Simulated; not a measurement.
# I2Ag2, Hartree-Fock: a self-consistent calculation at fixed positions

Program: an electronic-structure code (development build), plane waves with its own PAW datasets. The cell is strained, with displaced atoms. It was generated, and needn't be a real material.

## Input

Lengths are in Å, energies in eV and positions fractional. Keys for the starting density, mixing and convergence are left out.

```yaml
crystal:
  lattice:
    - [-3.054707, -0.053075, 3.147486]
    - [3.120616, -0.051641, 3.213396]
    - [0.001434, 5.887347, -0.104717]
  atoms:
    - { symbol: I, position: [0.002935, 0.00615, 0.49615] }
    - { symbol: I, position: [0.485964, 0.503584, 0.980068] }
    - { symbol: Ag, position: [0.012296, 0.001775, 0.990255] }
    - { symbol: Ag, position: [0.494355, 0.51042, 0.505777] }
kpoints:
  mp_grid: { grid: [3, 3, 2], shift: [0, 0, 0] }
magnetization:
  spin_polarized: false
scf:
  occupations: { method: gaussian, width: 0.0857 }
hamiltonian:
  pseudopotentials: { kind: paw }
  xc: hf
basis:
  ecutwfc: 420
```

## Result

The hybrid ran on the mesh above. Its free energy and density were then corrected to a 4×4×3 mesh, by adding the change that a PBE run showed between the two meshes.

- Free energy: -29969.9368 eV per cell, -7492.4842 eV per atom (its zero depends on the PAW datasets)
- Valence electrons: 72
- k-points at the start of the run: 10
- Spin: not polarised

Electrons near each atom are the smooth valence density's integral over a sphere (radii in Å: I 1.40, Ag 1.40). The spheres may overlap, only waves up to 11 Å⁻¹ are summed, and the values aren't ionic charges.

| Atom | Electrons |
|---|---|
| I 1 | 15.19 |
| I 2 | 15.19 |
| Ag 3 | 17.89 |
| Ag 4 | 17.90 |

Long-wave Fourier components of the smooth valence density, as its integral over the cell times exp(-iG·r), in electrons:

| h k l | d, Å | Re | Im |
|---|---|---|---|
| 0 0 1 | 5.885 | -0.13 | 3.12 |
| 0 1 0 | 4.476 | 0.03 | 0.64 |
| 1 0 0 | 4.383 | 0.01 | -3.14 |
| 0 1 -1 | 3.604 | 5.15 | 1.02 |
| 1 0 -1 | 3.557 | 4.91 | -0.01 |
| 0 1 1 | 3.523 | 5.05 | -1.75 |
| 1 0 1 | 3.475 | 5.37 | -2.72 |
| 1 1 0 | 3.179 | 47.6 | -1.48 |
| 1 -1 0 | 3.087 | 46.5 | 1.80 |
| 0 0 2 | 2.942 | 44.6 | 3.55 |
| 1 1 -1 | 2.838 | -0.12 | -1.71 |
| 1 1 1 | 2.757 | -0.14 | 2.56 |
| 1 -1 -1 | 2.735 | 0.02 | -3.26 |
| 1 -1 1 | 2.733 | -0.22 | 0.94 |

This state isn't known to be the ground state.
